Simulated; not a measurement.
# TiReF5, a composed functional: a self-consistent calculation at fixed positions

Program: an electronic-structure code (development build), plane waves with its own PAW datasets. The cell is a known structure type with other elements put in, at an estimated volume. It was generated, and needn't be a real material.

## Input

Lengths are in Å, energies in eV and positions fractional. Keys for the starting density, mixing and convergence are left out.

```yaml
crystal:
  lattice:
    - [0.0, 0.0, 3.5635091]
    - [3.72082859, -3.10682595, 1.78175455]
    - [3.72082859, 3.10682595, -1.78175455]
  atoms:
    - { symbol: Ti, position: [0.0, 0.0, 0.0] }
    - { symbol: Re, position: [0.0, 0.5, 0.5] }
    - { symbol: F, position: [0.0, 0.742, 0.742] }
    - { symbol: F, position: [0.0, 0.258, 0.258] }
    - { symbol: F, position: [0.5, 0.5, 0.5] }
    - { symbol: F, position: [0.709, 0.791, 0.209] }
    - { symbol: F, position: [0.291, 0.209, 0.791] }
kpoints:
  mp_grid: { grid: [6, 4, 4], shift: [0.5, 0.0, 0.0] }
magnetization:
  spin_polarized: false
scf:
  occupations: { method: fermi_dirac, width: 0.0449 }
  lower_state_search: "off"
hamiltonian:
  pseudopotentials: { kind: paw }
  xc: { exchange: r2scan, correlation: pbe }
basis:
  ecutwfc: 500
```

## Result

- Free energy: -17428.1645 eV per cell, -2489.7378 eV per atom (its zero depends on the PAW datasets)
- Energy extrapolated to zero smearing: -17428.1429 eV per cell
- Valence electrons: 62
- k-points at the start of the run: 30
- Spin: not polarised

Electrons near each atom are the smooth valence density's integral over a sphere (radii in Å: Ti 1.40, Re 1.40, F 0.96). The spheres may overlap, only waves up to 11 Å⁻¹ are summed, and the values aren't ionic charges.

| Atom | Electrons |
|---|---|
| Ti 1 | 11.25 |
| Re 2 | 16.38 |
| F 3 | 6.95 |
| F 4 | 6.95 |
| F 5 | 7.09 |
| F 6 | 6.93 |
| F 7 | 6.93 |

Long-wave Fourier components of the smooth valence density, as its integral over the cell times exp(-iG·r), in electrons:

| h k l | d, Å | Re | Im |
|---|---|---|---|
| 0 0 1 | 4.770 | -5.75 | 0.00 |
| 0 1 0 | 4.770 | -5.75 | 0.00 |
| 0 1 1 | 3.721 | 24.4 | 0.00 |
| 1 0 -1 | 3.214 | -7.36 | 0.00 |
| 1 1 0 | 3.214 | -7.36 | 0.00 |
| 0 1 -1 | 3.107 | 23.0 | 0.00 |
| 1 0 0 | 3.091 | 18.8 | 0.00 |
| 1 1 -1 | 3.091 | 18.8 | 0.00 |
| 0 0 2 | 2.385 | -0.63 | 0.00 |
| 0 2 0 | 2.385 | -0.63 | 0.00 |
| 1 0 -2 | 2.378 | -4.13 | 0.00 |
| 1 1 1 | 2.378 | -4.13 | 0.00 |
| 1 2 0 | 2.378 | -4.13 | 0.00 |
| 1 -1 -1 | 2.378 | -4.13 | 0.00 |

This state isn't known to be the ground state.
